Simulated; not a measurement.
# Cd6Zn4, PBE: a self-consistent calculation at fixed positions

Program: an electronic-structure code (development build), plane waves with its own PAW datasets. The cell is a known structure type with other elements put in, then strained and with its atoms displaced. It was generated, and needn't be a real material.

## Input

Lengths are in Å, energies in eV and positions fractional. Keys for the starting density, mixing and convergence are left out.

```yaml
crystal:
  lattice:
    - [6.20126, 0.008366, 0.017811]
    - [0.008366, 6.14662, 0.041459]
    - [0.017811, 0.041459, 6.157529]
  atoms:
    - { symbol: Cd, position: [0.009416, 0.502483, 0.487963] }
    - { symbol: Cd, position: [0.006713, 0.516058, 0.033362] }
    - { symbol: Cd, position: [0.538348, 0.018436, 0.54836] }
    - { symbol: Cd, position: [0.994937, 0.004139, 0.48904] }
    - { symbol: Cd, position: [0.469512, 0.03351, 0.004018] }
    - { symbol: Cd, position: [0.486607, 0.502343, 0.965974] }
    - { symbol: Zn, position: [0.269728, 0.262278, 0.273203] }
    - { symbol: Zn, position: [0.243421, 0.748757, 0.718] }
    - { symbol: Zn, position: [0.746571, 0.730906, 0.24746] }
    - { symbol: Zn, position: [0.708618, 0.275431, 0.731239] }
kpoints:
  mp_grid: { grid: [3, 3, 3], shift: [0.0, 0.5, 0.5] }
magnetization:
  spin_polarized: false
scf:
  occupations: { method: fermi_dirac }
  lower_state_search: "off"
hamiltonian:
  pseudopotentials: { kind: paw }
  xc: pbe
basis:
  ecutwfc: 420
```

## Result

- Free energy: -62799.1385 eV per cell, -6279.9138 eV per atom (its zero depends on the PAW datasets)
- Energy extrapolated to zero smearing: -62799.0913 eV per cell
- Valence electrons: 168
- k-points at the start of the run: 14
- Spin: not polarised

Electrons near each atom are the smooth valence density's integral over a sphere (radii in Å: Cd 1.40, Zn 1.40). The spheres may overlap, only waves up to 11 Å⁻¹ are summed, and the values aren't ionic charges.

| Atom | Electrons |
|---|---|
| Cd 1 | 18.89 |
| Cd 2 | 18.82 |
| Cd 3 | 18.95 |
| Cd 4 | 18.79 |
| Cd 5 | 18.81 |
| Cd 6 | 18.85 |
| Zn 7 | 11.33 |
| Zn 8 | 11.29 |
| Zn 9 | 11.25 |
| Zn 10 | 11.53 |

Long-wave Fourier components of the smooth valence density, as its integral over the cell times exp(-iG·r), in electrons:

| h k l | d, Å | Re | Im |
|---|---|---|---|
| 1 0 0 | 6.201 | -3.08 | -2.19 |
| 0 0 1 | 6.157 | -4.74 | 2.23 |
| 0 1 0 | 6.146 | -4.37 | -3.85 |
| 1 0 1 | 4.382 | -33.7 | -20.2 |
| 0 1 1 | 4.379 | -30.2 | 5.94 |
| 1 1 0 | 4.371 | -31.2 | 12.9 |
| 1 -1 0 | 4.359 | -30.4 | -7.89 |
| 1 0 -1 | 4.357 | -32.1 | 8.30 |
| 0 1 -1 | 4.321 | -31.7 | -3.56 |
| 1 1 1 | 3.587 | -5.40 | 35.3 |
| 1 -1 -1 | 3.567 | 0.41 | 25.1 |
| 1 -1 1 | 3.549 | 3.59 | -41.0 |
| 1 1 -1 | 3.542 | -1.17 | -41.6 |
| 2 0 0 | 3.101 | 46.6 | -4.10 |

This state isn't known to be the ground state.
